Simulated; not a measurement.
# LuO6RuBa2, a composed functional: a self-consistent calculation at fixed positions

Program: an electronic-structure code (development build), plane waves with its own PAW datasets. The cell is a slab in vacuum. It was generated, and needn't be a real material.

## Input

Lengths are in Å, energies in eV and positions fractional. Keys for the starting density, mixing and convergence are left out.

```yaml
crystal:
  lattice:
    - [5.773414, 0.0, 0.0]
    - [2.840287, -5.111406, 0.0]
    - [0.0, 0.0, 17.383449]
  atoms:
    - { symbol: Lu, position: [0.282373, 0.283753, 0.242796] }
    - { symbol: O, position: [0.782815, 0.310614, 0.036016] }
    - { symbol: O, position: [0.455675, 0.465803, 0.169251] }
    - { symbol: O, position: [0.464087, 0.94, 0.167109] }
    - { symbol: O, position: [0.775536, 0.791453, 0.03912] }
    - { symbol: O, position: [0.307249, 0.779689, 0.038003] }
    - { symbol: O, position: [0.943194, 0.464349, 0.169266] }
    - { symbol: Ru, position: [0.626984, 0.619465, 0.103396] }
    - { symbol: Ba, position: [0.288117, 0.30016, 0.034513] }
    - { symbol: Ba, position: [0.96208, 0.946137, 0.173394] }
kpoints:
  mp_grid: { grid: [4, 4, 1], shift: [0.5, 0.5, 0.0] }
magnetization:
  spin_polarized: false
scf:
  occupations: { method: fermi_dirac, width: 0.0624 }
  lower_state_search: "off"
hamiltonian:
  pseudopotentials: { kind: paw }
  xc: { exchange: { pbe: 0.32, rpw86: 0.68 }, correlation: vwn5 }
basis:
  ecutwfc: 420
```

## Result

- Free energy: -36405.8394 eV per cell, -3640.5839 eV per atom (its zero depends on the PAW datasets)
- Energy extrapolated to zero smearing: -36405.7656 eV per cell
- Valence electrons: 97
- k-points at the start of the run: 8
- Spin: not polarised

Electrons near each atom are the smooth valence density's integral over a sphere (radii in Å: Lu 1.40, O 0.95, Ru 1.40, Ba 1.40). The spheres may overlap, only waves up to 11 Å⁻¹ are summed, and the values aren't ionic charges.

| Atom | Electrons |
|---|---|
| Lu 1 | 22.98 |
| O 2 | 5.55 |
| O 3 | 5.70 |
| O 4 | 5.71 |
| O 5 | 5.55 |
| O 6 | 5.55 |
| O 7 | 5.73 |
| Ru 8 | 15.69 |
| Ba 9 | 7.32 |
| Ba 10 | 7.36 |

Long-wave Fourier components of the smooth valence density, as its integral over the cell times exp(-iG·r), in electrons:

| h k l | d, Å | Re | Im |
|---|---|---|---|
| 0 0 1 | 17.383 | 53.7 | -64.4 |
| 0 0 2 | 8.692 | -9.85 | -50.2 |
| 0 0 3 | 5.795 | -13.5 | -4.73 |
| 0 1 0 | 5.111 | -15.1 | -10.5 |
| 1 0 0 | 5.047 | -14.0 | -11.3 |
| 1 1 0 | 5.008 | -19.0 | -4.77 |
| 0 1 1 | 4.904 | -22.6 | 16.6 |
| 0 1 -1 | 4.904 | 4.68 | -3.65 |
| 1 0 1 | 4.846 | -22.9 | 15.6 |
| 1 0 -1 | 4.846 | 6.00 | -3.17 |
| 1 1 1 | 4.812 | -0.66 | 8.12 |
| 1 1 -1 | 4.812 | -1.84 | -28.5 |
| 0 1 2 | 4.406 | 8.33 | 30.6 |
| 0 1 -2 | 4.406 | -7.03 | 11.5 |

This state isn't known to be the ground state.
